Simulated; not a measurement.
# Sb2Tm2, PBE +U: a self-consistent calculation at fixed positions

Program: an electronic-structure code (development build), plane waves with its own PAW datasets. The cell is strained, with displaced atoms. It was generated, and needn't be a real material.

## Input

Lengths are in Å, energies in eV and positions fractional. Keys for the starting density, mixing and convergence are left out.

```yaml
crystal:
  lattice:
    - [-3.051558, 0.029831, 3.050153]
    - [3.015651, -0.050652, 3.014246]
    - [-0.080483, 6.078369, -0.020821]
  atoms:
    - { symbol: Sb, position: [0.01867, 0.993966, 0.975665] }
    - { symbol: Sb, position: [0.509868, 0.478336, 0.509227] }
    - { symbol: Tm, position: [0.991746, 0.994306, 0.491147], spin: 2.0 }
    - { symbol: Tm, position: [0.492244, 0.506935, 0.993593], spin: -2.0 }
kpoints:
  mp_grid: { grid: [4, 4, 3], shift: [0.5, 0.0, 0.5] }
magnetization:
  spin_polarized: true
scf:
  occupations: { method: fermi_dirac }
hamiltonian:
  pseudopotentials: { kind: paw }
  xc: pbe
  hubbard:
    projectors: all-electron-ortho-atomic
    sites: [{ species: Tm, l: f, u_eff: 7.22 }]
basis:
  ecutwfc: 420
```

## Result

- Free energy: -38793.4228 eV per cell, -9698.3557 eV per atom (its zero depends on the PAW datasets)
- Energy extrapolated to zero smearing: -38793.3702 eV per cell
- Valence electrons: 76
- k-points at the start of the run: 24
- Spin: collinear
- Total spin moment of the cell: about 0.0 μB

Electrons near each atom are the smooth valence density's integral over a sphere (radii in Å: Sb 1.40, Tm 1.40). The spheres may overlap, only waves up to 11 Å⁻¹ are summed, and the values aren't ionic charges. The spin moments are the program's own, from other spheres that don't overlap.

| Atom | Electrons | Spin moment, μB |
|---|---|---|
| Sb 1 | 13.26 | 0.00 |
| Sb 2 | 13.27 | 0.00 |
| Tm 3 | 21.00 | 1.07 |
| Tm 4 | 21.00 | -1.07 |

Long-wave Fourier components of the smooth valence density, as its integral over the cell times exp(-iG·r), in electrons:

| h k l | d, Å | Re | Im |
|---|---|---|---|
| 0 0 1 | 6.077 | -0.12 | 2.43 |
| 1 0 0 | 4.314 | -0.06 | -0.57 |
| 0 1 0 | 4.263 | 0.10 | 0.37 |
| 1 0 1 | 3.541 | -14.2 | -4.25 |
| 0 1 -1 | 3.529 | -14.5 | 2.58 |
| 1 0 -1 | 3.495 | -14.6 | -2.81 |
| 0 1 1 | 3.452 | -14.4 | 1.17 |
| 0 0 2 | 3.038 | 49.3 | 4.72 |
| 1 -1 0 | 3.033 | 49.5 | -1.44 |
| 1 1 0 | 3.032 | 49.7 | 1.43 |
| 1 -1 1 | 2.743 | 0.17 | 2.97 |
| 1 1 -1 | 2.721 | -0.15 | -3.95 |
| 1 1 1 | 2.705 | 0.12 | -0.98 |
| 1 -1 -1 | 2.685 | -0.31 | 0.04 |

This state isn't known to be the ground state. An open f shell has many self-consistent states, and a run often ends in a higher one.
